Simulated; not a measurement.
# Ni4Si2O8, PBE +U: a self-consistent calculation at fixed positions

Program: an electronic-structure code (development build), plane waves with its own PAW datasets. The cell matches entry 9000729 of the Crystallography Open Database, at 1.045 times its volume per atom.

## Input

Lengths are in Å, energies in eV and positions fractional. Keys for the starting density, mixing and convergence are left out.

```yaml
crystal:
  lattice:
    - [0.0, 4.10714865, 4.10714865]
    - [4.10714865, 0.0, 4.10714865]
    - [4.10714865, 4.10714865, 0.0]
  atoms:
    - { symbol: Ni, position: [0.5, 0.5, 0.5] }
    - { symbol: Ni, position: [0.0, 0.5, 0.5] }
    - { symbol: Ni, position: [0.5, 0.5, 0.0] }
    - { symbol: Ni, position: [0.5, 0.0, 0.5] }
    - { symbol: Si, position: [0.125, 0.125, 0.125] }
    - { symbol: Si, position: [0.875, 0.875, 0.875] }
    - { symbol: O, position: [0.2435, 0.2435, 0.2435] }
    - { symbol: O, position: [0.2305, 0.7565, 0.7565] }
    - { symbol: O, position: [0.2435, 0.2435, 0.7695] }
    - { symbol: O, position: [0.7565, 0.2305, 0.7565] }
    - { symbol: O, position: [0.7695, 0.2435, 0.2435] }
    - { symbol: O, position: [0.7565, 0.7565, 0.7565] }
    - { symbol: O, position: [0.2435, 0.7695, 0.2435] }
    - { symbol: O, position: [0.7565, 0.7565, 0.2305] }
kpoints:
  mp_grid: { grid: [4, 4, 4], shift: [0.0, 0.0, 0.0] }
magnetization:
  spin_polarized: true
scf:
  occupations: { method: fermi_dirac }
hamiltonian:
  pseudopotentials: { kind: paw }
  xc: pbe
  hubbard:
    projectors: all-electron-ortho-atomic
    sites: [{ species: Ni, l: d, u_eff: 4.04 }]
basis:
  ecutwfc: 420
```

## Result

- Free energy: -29168.3589 eV per cell, -2083.4542 eV per atom (its zero depends on the PAW datasets)
- Energy extrapolated to zero smearing: -29168.3589 eV per cell
- Valence electrons: 128
- k-points at the start of the run: 8
- Spin: collinear
- Total spin moment of the cell: about 8.0 μB

Electrons near each atom are the smooth valence density's integral over a sphere (radii in Å: Ni 1.38, Si 1.40, O 0.95). The spheres may overlap, only waves up to 11 Å⁻¹ are summed, and the values aren't ionic charges. The spin moments are the program's own, from other spheres that don't overlap.

| Atom | Electrons | Spin moment, μB |
|---|---|---|
| Ni 1 | 17.47 | 1.67 |
| Ni 2 | 17.47 | 1.67 |
| Ni 3 | 17.47 | 1.67 |
| Ni 4 | 17.47 | 1.67 |
| Si 5 | 6.26 | 0.01 |
| Si 6 | 6.26 | 0.01 |
| O 7 | 5.79 | 0.12 |
| O 8 | 5.79 | 0.12 |
| O 9 | 5.79 | 0.12 |
| O 10 | 5.79 | 0.12 |
| O 11 | 5.79 | 0.12 |
| O 12 | 5.79 | 0.12 |
| O 13 | 5.79 | 0.12 |
| O 14 | 5.79 | 0.12 |

Long-wave Fourier components of the smooth valence density, as its integral over the cell times exp(-iG·r), in electrons:

| h k l | d, Å | Re | Im |
|---|---|---|---|
| 0 0 1 | 4.742 | -25.7 | 0.00 |
| 0 1 0 | 4.742 | -25.7 | 0.00 |
| 1 0 0 | 4.742 | -25.7 | 0.00 |
| 1 1 1 | 4.742 | 25.7 | 0.00 |
| 0 1 -1 | 2.904 | 1.76 | 0.00 |
| 1 0 -1 | 2.904 | 1.76 | 0.00 |
| 1 1 2 | 2.904 | -1.76 | 0.00 |
| 1 2 1 | 2.904 | -1.76 | 0.00 |
| 1 -1 0 | 2.904 | 1.76 | 0.00 |
| 2 1 1 | 2.904 | -1.76 | 0.00 |
| 0 1 2 | 2.477 | -25.6 | 0.00 |
| 0 2 1 | 2.477 | -25.6 | 0.00 |
| 1 0 2 | 2.477 | -25.6 | 0.00 |
| 1 1 -1 | 2.477 | 25.6 | 0.00 |

This state isn't known to be the ground state.
